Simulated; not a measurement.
# Cu2Bi2S4, r2SCAN with spin-orbit coupling: a self-consistent calculation at fixed positions

Program: an electronic-structure code (development build), plane waves with its own PAW datasets. The cell is a known structure type with other elements put in, then strained and with its atoms displaced. It was generated, and needn't be a real material.

## Input

Lengths are in Å, energies in eV and positions fractional. Keys for the starting density, mixing and convergence are left out.

```yaml
crystal:
  lattice:
    - [-0.024696, 5.764067, -0.016619]
    - [5.768396, -0.024696, 0.004371]
    - [2.867571, 2.885957, -5.686393]
  atoms:
    - { symbol: Cu, position: [0.005364, 0.034005, 0.97154] }
    - { symbol: Cu, position: [0.776667, 0.251496, 0.490183] }
    - { symbol: Bi, position: [0.508144, 0.51991, 0.002513] }
    - { symbol: Bi, position: [0.243456, 0.763899, 0.494632] }
    - { symbol: S, position: [0.388146, 0.418053, 0.731445] }
    - { symbol: S, position: [0.598318, 0.114172, 0.27108] }
    - { symbol: S, position: [0.863997, 0.872272, 0.752535] }
    - { symbol: S, position: [0.135641, 0.626011, 0.246129] }
kpoints:
  mp_grid: { grid: [4, 4, 3], shift: [0.0, 0.0, 0.5] }
magnetization:
  noncollinear: true
  spin_orbit: true
scf:
  occupations: { method: methfessel_paxton, width: 0.0435 }
hamiltonian:
  pseudopotentials: { kind: paw_fr }
  xc: r2scan
basis:
  ecutwfc: 500
```

## Result

- Free energy: -41633.0749 eV per cell, -5204.1344 eV per atom (its zero depends on the PAW datasets)
- Energy extrapolated to zero smearing: -41633.0749 eV per cell
- Valence electrons: 92
- k-points at the start of the run: 26
- Spin: spinor wavefunctions, with every site's spin moment under 0.01 μB

Electrons near each atom are the smooth valence density's integral over a sphere (radii in Å: Cu 1.40, Bi 1.40, S 1.32). The spheres may overlap, only waves up to 11 Å⁻¹ are summed, and the values aren't ionic charges.

| Atom | Electrons |
|---|---|
| Cu 1 | 18.17 |
| Cu 2 | 18.28 |
| Bi 3 | 13.09 |
| Bi 4 | 13.13 |
| S 5 | 5.45 |
| S 6 | 5.53 |
| S 7 | 5.60 |
| S 8 | 5.51 |

Long-wave Fourier components of the smooth valence density, as the integral over the cell of the density times exp(-iG·r), in electrons:

| h k l | d, Å | Re | Im |
|---|---|---|---|
| 0 0 1 | 5.680 | -1.25 | 1.44 |
| 1 0 1 | 5.152 | 2.43 | -2.07 |
| 0 1 0 | 5.146 | 5.55 | -6.55 |
| 0 1 1 | 5.140 | 3.36 | 6.38 |
| 1 0 0 | 5.128 | 7.72 | 5.06 |
| 1 -1 0 | 4.095 | -0.05 | 5.71 |
| 1 1 1 | 4.060 | 0.01 | -0.19 |
| 1 -1 1 | 3.330 | 45.9 | 18.1 |
| 1 -1 -1 | 3.314 | 48.2 | -14.0 |
| 1 1 2 | 3.308 | 47.0 | -13.1 |
| 1 1 0 | 3.298 | 47.0 | 3.85 |
| 1 0 2 | 3.173 | 6.98 | 12.2 |
| 0 1 -1 | 3.168 | 6.09 | 2.94 |
| 0 1 2 | 3.163 | 9.00 | -2.66 |

This state isn't known to be the ground state.
